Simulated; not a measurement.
# O7Sc2Si2, r2SCAN: a self-consistent calculation at fixed positions

Program: an electronic-structure code (development build), plane waves with its own PAW datasets. The cell is a slab in vacuum. It was generated, and needn't be a real material.

## Input

Lengths are in Å, energies in eV and positions fractional. Keys for the starting density, mixing and convergence are left out.

```yaml
crystal:
  lattice:
    - [5.379781, 0.0, 0.0]
    - [-1.466377, 5.197385, 0.0]
    - [0.0, 0.0, 12.370145]
  atoms:
    - { symbol: O, position: [0.508878, 0.164267, 0.249333] }
    - { symbol: O, position: [0.943835, 0.612817, 0.039497] }
    - { symbol: O, position: [0.620436, 0.92389, 0.037945] }
    - { symbol: O, position: [0.203774, 0.481824, 0.249232] }
    - { symbol: O, position: [0.073774, 0.055951, 0.142676] }
    - { symbol: O, position: [0.425574, 0.420853, 0.059283] }
    - { symbol: O, position: [0.718033, 0.681156, 0.228145] }
    - { symbol: Sc, position: [0.467928, 0.8002, 0.322591] }
    - { symbol: Sc, position: [0.852187, 0.420334, 0.322283] }
    - { symbol: Si, position: [0.316356, 0.2834, 0.179271] }
    - { symbol: Si, position: [0.83686, 0.817482, 0.113021] }
kpoints:
  mp_grid: { grid: [4, 4, 1], shift: [0.0, 0.5, 0.0] }
magnetization:
  spin_polarized: false
scf:
  occupations: { method: methfessel_paxton, width: 0.1109 }
  lower_state_search: "off"
hamiltonian:
  pseudopotentials: { kind: paw }
  xc: r2scan
basis:
  ecutwfc: 500
```

## Result

- Free energy: -9540.3244 eV per cell, -867.3022 eV per atom (its zero depends on the PAW datasets)
- Energy extrapolated to zero smearing: -9540.3210 eV per cell
- Valence electrons: 72
- k-points at the start of the run: 8
- Spin: not polarised

Electrons near each atom are the smooth valence density's integral over a sphere (radii in Å: O 0.95, Sc 1.40, Si 1.40). The spheres may overlap, only waves up to 11 Å⁻¹ are summed, and the values aren't ionic charges.

| Atom | Electrons |
|---|---|
| O 1 | 5.88 |
| O 2 | 5.55 |
| O 3 | 5.50 |
| O 4 | 5.90 |
| O 5 | 6.03 |
| O 6 | 5.53 |
| O 7 | 5.89 |
| Sc 8 | 9.61 |
| Sc 9 | 9.55 |
| Si 10 | 7.19 |
| Si 11 | 6.87 |

Long-wave Fourier components of the smooth valence density, as the integral over the cell of the density times exp(-iG·r), in electrons:

| h k l | d, Å | Re | Im |
|---|---|---|---|
| 0 0 1 | 12.370 | 17.2 | -51.4 |
| 0 0 2 | 6.185 | -16.2 | -6.68 |
| 0 1 0 | 5.197 | -8.31 | 5.28 |
| 1 0 0 | 5.178 | -6.75 | 6.30 |
| 0 1 1 | 4.792 | 3.15 | 8.14 |
| 0 1 -1 | 4.792 | -0.07 | -4.92 |
| 1 0 1 | 4.776 | 4.10 | 5.99 |
| 1 0 -1 | 4.776 | -1.66 | -4.87 |
| 1 -1 0 | 4.298 | 0.28 | 2.10 |
| 0 0 3 | 4.123 | 15.6 | 3.63 |
| 1 -1 1 | 4.060 | 12.8 | -1.26 |
| 1 -1 -1 | 4.060 | 9.21 | -2.86 |
| 0 1 2 | 3.979 | 1.59 | -1.78 |
| 0 1 -2 | 3.979 | 5.99 | 8.31 |

This state isn't known to be the ground state.
